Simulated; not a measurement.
# Se4I4As4, r2SCAN: a self-consistent calculation at fixed positions

Program: an electronic-structure code (development build), plane waves with its own PAW datasets. The cell is disordered. It was generated, and needn't be a real material.

## Input

Lengths are in Å, energies in eV and positions fractional. Keys for the starting density, mixing and convergence are left out.

```yaml
crystal:
  lattice:
    - [7.428921, 0.192811, 0.911465]
    - [-0.633428, 7.303736, 0.273932]
    - [-0.395008, 0.056926, 7.539859]
  atoms:
    - { symbol: Se, position: [0.11234, 0.55598, 0.869311] }
    - { symbol: Se, position: [0.839575, 0.327177, 0.180621] }
    - { symbol: Se, position: [0.89632, 0.307634, 0.614277] }
    - { symbol: Se, position: [0.062212, 0.920796, 0.610771] }
    - { symbol: I, position: [0.255128, 0.240506, 0.336711] }
    - { symbol: I, position: [0.11071, 0.665549, 0.287618] }
    - { symbol: I, position: [0.66441, 0.894546, 0.807323] }
    - { symbol: I, position: [0.247634, 0.996563, 0.969111] }
    - { symbol: As, position: [0.437852, 0.339347, 0.707953] }
    - { symbol: As, position: [0.682256, 0.629758, 0.46174] }
    - { symbol: As, position: [0.505774, 0.561744, 0.096842] }
    - { symbol: As, position: [0.582088, 0.971394, 0.234105] }
kpoints:
  mp_grid: { grid: [3, 3, 3], shift: [0.0, 0.5, 0.5] }
magnetization:
  spin_polarized: false
scf:
  occupations: { method: cold, width: 0.0173 }
  lower_state_search: "off"
hamiltonian:
  pseudopotentials: { kind: paw }
  xc: r2scan
basis:
  ecutwfc: 500
```

## Result

- Free energy: -71472.1294 eV per cell, -5956.0108 eV per atom (its zero depends on the PAW datasets)
- Energy extrapolated to zero smearing: -71472.1292 eV per cell
- Valence electrons: 192
- k-points at the start of the run: 14
- Spin: not polarised

Electrons near each atom are the smooth valence density's integral over a sphere (radii in Å: Se 1.40, I 1.40, As 1.40). The spheres may overlap, only waves up to 11 Å⁻¹ are summed, and the values aren't ionic charges.

| Atom | Electrons |
|---|---|
| Se 1 | 14.55 |
| Se 2 | 14.57 |
| Se 3 | 14.56 |
| Se 4 | 14.56 |
| I 5 | 14.90 |
| I 6 | 14.96 |
| I 7 | 14.93 |
| I 8 | 14.95 |
| As 9 | 13.38 |
| As 10 | 13.46 |
| As 11 | 13.41 |
| As 12 | 13.43 |

Long-wave Fourier components of the smooth valence density, as its integral over the cell times exp(-iG·r), in electrons:

| h k l | d, Å | Re | Im |
|---|---|---|---|
| 0 0 1 | 7.521 | -1.55 | -5.57 |
| 1 0 0 | 7.456 | 4.21 | -6.44 |
| 0 1 0 | 7.314 | -8.48 | -1.07 |
| 1 0 1 | 5.499 | -16.2 | -4.79 |
| 0 1 1 | 5.389 | 2.66 | 18.4 |
| 1 -1 0 | 5.383 | -2.77 | -2.64 |
| 1 0 -1 | 5.112 | -15.5 | -20.4 |
| 0 1 -1 | 5.109 | 4.36 | -1.42 |
| 1 1 0 | 5.074 | -9.26 | -7.48 |
| 1 -1 1 | 4.405 | -19.9 | 21.9 |
| 1 1 1 | 4.386 | -14.1 | 7.53 |
| 1 -1 -1 | 4.350 | -20.9 | -3.32 |
| 1 1 -1 | 4.047 | 13.4 | -4.23 |
| 0 0 2 | 3.761 | -25.7 | -6.20 |

This state isn't known to be the ground state.
